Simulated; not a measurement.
# Sb2Ba3Cl2O5, r2SCAN: a self-consistent calculation at fixed positions

Program: an electronic-structure code (development build), plane waves with its own PAW datasets. The cell is a known structure type with other elements put in, at an estimated volume. It was generated, and needn't be a real material.

## Input

Lengths are in Å, energies in eV and positions fractional. Keys for the starting density, mixing and convergence are left out.

```yaml
crystal:
  lattice:
    - [0.0, 4.291531, 0.0]
    - [4.291531, 0.0, 0.0]
    - [2.145765, 2.145765, -12.513307]
  atoms:
    - { symbol: Sb, position: [0.5828, 0.5828, 0.8344] }
    - { symbol: Sb, position: [0.4172, 0.4172, 0.1656] }
    - { symbol: Ba, position: [0.0, 0.0, 0.0] }
    - { symbol: Ba, position: [0.1643, 0.1643, 0.6714] }
    - { symbol: Ba, position: [0.8357, 0.8357, 0.3286] }
    - { symbol: Cl, position: [0.7095, 0.7095, 0.581] }
    - { symbol: Cl, position: [0.2905, 0.2905, 0.419] }
    - { symbol: O, position: [0.5, 0.5, 0.0] }
    - { symbol: O, position: [0.5907, 0.0907, 0.8186] }
    - { symbol: O, position: [0.0907, 0.5907, 0.8186] }
    - { symbol: O, position: [0.4093, 0.9093, 0.1814] }
    - { symbol: O, position: [0.9093, 0.4093, 0.1814] }
kpoints:
  mp_grid: { grid: [4, 4, 2], shift: [0.5, 0.5, 0.5] }
magnetization:
  spin_polarized: false
scf:
  occupations: { method: cold, width: 0.0114 }
  lower_state_search: "off"
hamiltonian:
  pseudopotentials: { kind: paw }
  xc: r2scan
basis:
  ecutwfc: 500
```

## Result

- Free energy: -35915.0548 eV per cell, -2992.9212 eV per atom (its zero depends on the PAW datasets)
- Energy extrapolated to zero smearing: -35915.0548 eV per cell
- Valence electrons: 104
- k-points at the start of the run: 10
- Spin: not polarised

Electrons near each atom are the smooth valence density's integral over a sphere (radii in Å: Sb 1.40, Ba 1.40, Cl 1.28, O 0.95). The spheres may overlap, only waves up to 11 Å⁻¹ are summed, and the values aren't ionic charges.

| Atom | Electrons |
|---|---|
| Sb 1 | 13.31 |
| Sb 2 | 13.31 |
| Ba 3 | 7.32 |
| Ba 4 | 7.36 |
| Ba 5 | 7.36 |
| Cl 6 | 6.27 |
| Cl 7 | 6.27 |
| O 8 | 5.73 |
| O 9 | 5.70 |
| O 10 | 5.70 |
| O 11 | 5.70 |
| O 12 | 5.70 |

Long-wave Fourier components of the smooth valence density, as its integral over the cell times exp(-iG·r), in electrons:

| h k l | d, Å | Re | Im |
|---|---|---|---|
| 0 0 1 | 12.513 | 19.1 | 0.00 |
| 0 0 2 | 6.257 | -16.4 | 0.00 |
| 0 1 0 | 4.230 | -15.8 | 0.00 |
| 0 1 1 | 4.230 | -15.8 | 0.00 |
| 1 0 0 | 4.230 | -15.8 | 0.00 |
| 1 0 1 | 4.230 | -15.8 | 0.00 |
| 0 0 3 | 4.171 | -21.4 | 0.00 |
| 0 1 2 | 3.816 | -3.73 | 0.00 |
| 0 1 -1 | 3.816 | -3.72 | 0.00 |
| 1 0 2 | 3.816 | -3.73 | 0.00 |
| 1 0 -1 | 3.816 | -3.72 | 0.00 |
| 0 1 3 | 3.258 | 11.1 | 0.00 |
| 1 0 3 | 3.258 | 11.1 | 0.00 |
| 0 1 -2 | 3.258 | 11.1 | 0.00 |

This state isn't known to be the ground state.
